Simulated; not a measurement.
# H4Mg2Gd4, PBE: a self-consistent calculation at fixed positions

Program: an electronic-structure code (development build), plane waves with its own PAW datasets. The cell is a known structure type with other elements put in, then strained and with its atoms displaced. It was generated, and needn't be a real material.

## Input

Lengths are in Å, energies in eV and positions fractional. Keys for the starting density, mixing and convergence are left out.

```yaml
crystal:
  lattice:
    - [6.767989, -0.06602, -0.210609]
    - [-0.06602, 6.894629, -0.071106]
    - [-0.123708, -0.041766, 3.921263]
  atoms:
    - { symbol: H, position: [0.123573, 0.626881, 0.513703] }
    - { symbol: H, position: [0.368881, 0.111737, 0.497284] }
    - { symbol: H, position: [0.876559, 0.373195, 0.504539] }
    - { symbol: H, position: [0.620295, 0.865095, 0.485317] }
    - { symbol: Mg, position: [0.001926, 0.005351, 0.505774] }
    - { symbol: Mg, position: [0.500814, 0.5051, 0.505762] }
    - { symbol: Gd, position: [0.179923, 0.314577, 0.997631] }
    - { symbol: Gd, position: [0.684456, 0.176198, 0.992894] }
    - { symbol: Gd, position: [0.820394, 0.678935, 0.00231] }
    - { symbol: Gd, position: [0.321383, 0.827367, 0.007724] }
kpoints:
  mp_grid: { grid: [3, 3, 5], shift: [0.0, 0.0, 0.0] }
magnetization:
  spin_polarized: false
scf:
  occupations: { method: fermi_dirac }
  lower_state_search: "off"
hamiltonian:
  pseudopotentials: { kind: paw }
  xc: pbe
basis:
  ecutwfc: 420
```

## Result

- Free energy: -41212.3137 eV per cell, -4121.2314 eV per atom (its zero depends on the PAW datasets)
- Energy extrapolated to zero smearing: -41210.6717 eV per cell
- Valence electrons: 96
- k-points at the start of the run: 23
- Spin: not polarised

Electrons near each atom are the smooth valence density's integral over a sphere (radii in Å: H 0.66, Mg 1.40, Gd 1.40). The spheres may overlap, only waves up to 11 Å⁻¹ are summed, and the values aren't ionic charges.

| Atom | Electrons |
|---|---|
| H 1 | 0.55 |
| H 2 | 0.56 |
| H 3 | 0.56 |
| H 4 | 0.56 |
| Mg 5 | 9.05 |
| Mg 6 | 9.02 |
| Gd 7 | 15.90 |
| Gd 8 | 15.90 |
| Gd 9 | 15.89 |
| Gd 10 | 15.90 |

Long-wave Fourier components of the smooth valence density, as its integral over the cell times exp(-iG·r), in electrons:

| h k l | d, Å | Re | Im |
|---|---|---|---|
| 0 1 0 | 6.892 | 1.43 | -0.35 |
| 1 0 0 | 6.757 | 0.35 | 0.12 |
| 1 -1 0 | 4.875 | 5.34 | 0.22 |
| 1 1 0 | 4.777 | 4.51 | -1.97 |
| 0 0 1 | 3.915 | 32.1 | 0.54 |
| 1 0 -1 | 3.484 | 0.83 | 0.09 |
| 0 2 0 | 3.446 | -13.9 | -1.31 |
| 0 1 -1 | 3.437 | -0.28 | -0.23 |
| 2 0 0 | 3.378 | -14.6 | 0.33 |
| 0 1 1 | 3.373 | 2.29 | -0.53 |
| 1 0 1 | 3.299 | -0.38 | 0.43 |
| 1 1 -1 | 3.120 | -20.4 | -0.68 |
| 1 -1 -1 | 3.098 | -20.2 | -0.97 |
| 1 -2 0 | 3.096 | -29.5 | 0.69 |

This state isn't known to be the ground state.
